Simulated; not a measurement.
# SnMn3N, a composed functional: a self-consistent calculation at fixed positions

Program: an electronic-structure code (development build), plane waves with its own PAW datasets. The cell is strained, with displaced atoms. It was generated, and needn't be a real material.

## Input

Lengths are in Å, energies in eV and positions fractional. Keys for the starting density, mixing and convergence are left out.

```yaml
crystal:
  lattice:
    - [4.151126, 0.027967, -0.068113]
    - [0.027967, 4.11834, 0.0748]
    - [-0.068113, 0.0748, 4.030906]
  atoms:
    - { symbol: Sn, position: [0.02766, 0.966928, 0.015688] }
    - { symbol: Mn, position: [0.000145, 0.492287, 0.481371], spin: 3.15 }
    - { symbol: Mn, position: [0.476376, 0.970672, 0.524062], spin: 3.15 }
    - { symbol: Mn, position: [0.481843, 0.509136, 0.971008], spin: 3.15 }
    - { symbol: "N", position: [0.490626, 0.499644, 0.498619] }
  symmetry: { detect: false, time_reversal: true }
kpoints:
  mp_grid: { grid: [3, 3, 3], shift: [0, 0, 0] }
magnetization:
  spin_polarized: true
scf:
  occupations: { method: cold, width: 0.0208 }
hamiltonian:
  pseudopotentials: { kind: paw }
  xc: { exchange: pbesol, correlation: pbesol, exx: { coeff: 0.381 } }
basis:
  ecutwfc: 420
```

## Result

The hybrid ran on the mesh above. Its free energy and density were then corrected to a 4×5×5 mesh, by adding the change that a PBEsol run showed between the two meshes.

- Free energy: -18012.1048 eV per cell, -3602.4210 eV per atom (its zero depends on the PAW datasets)
- Valence electrons: 64
- k-points at the start of the run: 14
- Spin: collinear
- Total spin moment of the cell: about 4.4 μB

Electrons near each atom are the smooth valence density's integral over a sphere (radii in Å: Sn 1.40, Mn 1.40, N 1.02). The spheres may overlap, only waves up to 11 Å⁻¹ are summed, and the values aren't ionic charges. The spin moments are the program's own, from other spheres that don't overlap.

| Atom | Electrons | Spin moment, μB |
|---|---|---|
| Sn 1 | 12.64 | -0.08 |
| Mn 2 | 14.46 | 3.79 |
| Mn 3 | 14.56 | 3.66 |
| Mn 4 | 14.70 | -3.58 |
| N 5 | 5.12 | -0.05 |

Long-wave Fourier components of the smooth valence density, as its integral over the cell times exp(-iG·r), in electrons:

| h k l | d, Å | Re | Im |
|---|---|---|---|
| 1 0 0 | 4.149 | -5.87 | -5.23 |
| 0 1 0 | 4.116 | -6.33 | 4.46 |
| 0 0 1 | 4.027 | -5.81 | 1.54 |
| 1 1 0 | 2.943 | 1.78 | -2.79 |
| 1 0 -1 | 2.940 | 0.83 | 4.51 |
| 0 1 1 | 2.933 | 1.11 | 0.98 |
| 1 -1 0 | 2.901 | 0.48 | -0.17 |
| 1 0 1 | 2.842 | 1.33 | -6.04 |
| 0 1 -1 | 2.827 | 1.55 | 0.75 |
| 1 -1 -1 | 2.411 | 30.0 | -2.52 |
| 1 1 1 | 2.379 | 29.6 | 4.53 |
| 1 1 -1 | 2.373 | 28.9 | 3.08 |
| 1 -1 1 | 2.300 | 27.9 | -1.11 |
| 2 0 0 | 2.075 | 30.3 | 2.50 |

This state isn't known to be the ground state.
